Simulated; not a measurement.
# Sr2Ca4, r2SCAN: a self-consistent calculation at fixed positions

Program: an electronic-structure code (development build), plane waves with its own PAW datasets. The cell is a known structure type with other elements put in, at an estimated volume. It was generated, and needn't be a real material.

## Input

Lengths are in Å, energies in eV and positions fractional. Keys for the starting density, mixing and convergence are left out.

```yaml
crystal:
  lattice:
    - [-2.554345, 4.070104, 4.474995]
    - [5.10869, 0.0, 0.0]
    - [2.554345, 4.070104, -4.474995]
  atoms:
    - { symbol: Sr, position: [0.8, 0.55, 0.7] }
    - { symbol: Sr, position: [0.2, 0.45, 0.3] }
    - { symbol: Ca, position: [0.22, 0.16, 0.9] }
    - { symbol: Ca, position: [0.6, 0.16, 0.28] }
    - { symbol: Ca, position: [0.78, 0.84, 0.1] }
    - { symbol: Ca, position: [0.4, 0.84, 0.72] }
kpoints:
  mp_grid: { grid: [3, 4, 3], shift: [0.0, 0.0, 0.0] }
magnetization:
  spin_polarized: false
scf:
  occupations: { method: fermi_dirac }
  lower_state_search: "off"
hamiltonian:
  pseudopotentials: { kind: paw }
  xc: r2scan
basis:
  ecutwfc: 500
```

## Result

- Free energy: -14392.4383 eV per cell, -2398.7397 eV per atom (its zero depends on the PAW datasets)
- Energy extrapolated to zero smearing: -14392.2970 eV per cell
- Valence electrons: 60
- k-points at the start of the run: 14
- Spin: not polarised

Electrons near each atom are the smooth valence density's integral over a sphere (radii in Å: Sr 1.40, Ca 1.40). The spheres may overlap, only waves up to 11 Å⁻¹ are summed, and the values aren't ionic charges.

| Atom | Electrons |
|---|---|
| Sr 1 | 8.10 |
| Sr 2 | 8.10 |
| Ca 3 | 8.59 |
| Ca 4 | 8.59 |
| Ca 5 | 8.59 |
| Ca 6 | 8.59 |

Long-wave Fourier components of the smooth valence density, as its integral over the cell times exp(-iG·r), in electrons:

| h k l | d, Å | Re | Im |
|---|---|---|---|
| 0 0 1 | 6.022 | 5.52 | 0.00 |
| 1 0 0 | 6.022 | -5.52 | 0.00 |
| 1 0 -1 | 4.475 | -1.62 | 0.00 |
| 0 1 0 | 4.437 | 2.91 | 0.00 |
| 1 -1 -1 | 4.437 | 2.92 | 0.00 |
| 1 0 1 | 4.070 | 7.50 | 0.00 |
| 0 1 -1 | 3.111 | 13.0 | 0.00 |
| 1 1 0 | 3.111 | -13.0 | 0.00 |
| 1 -1 -2 | 3.111 | 13.0 | 0.00 |
| 2 -1 -1 | 3.111 | -13.0 | 0.00 |
| 0 0 2 | 3.011 | -14.2 | 0.00 |
| 2 0 0 | 3.011 | -14.2 | 0.00 |
| 0 1 2 | 2.999 | 17.2 | 0.00 |
| 1 1 1 | 2.999 | 17.2 | 0.00 |

This state isn't known to be the ground state.
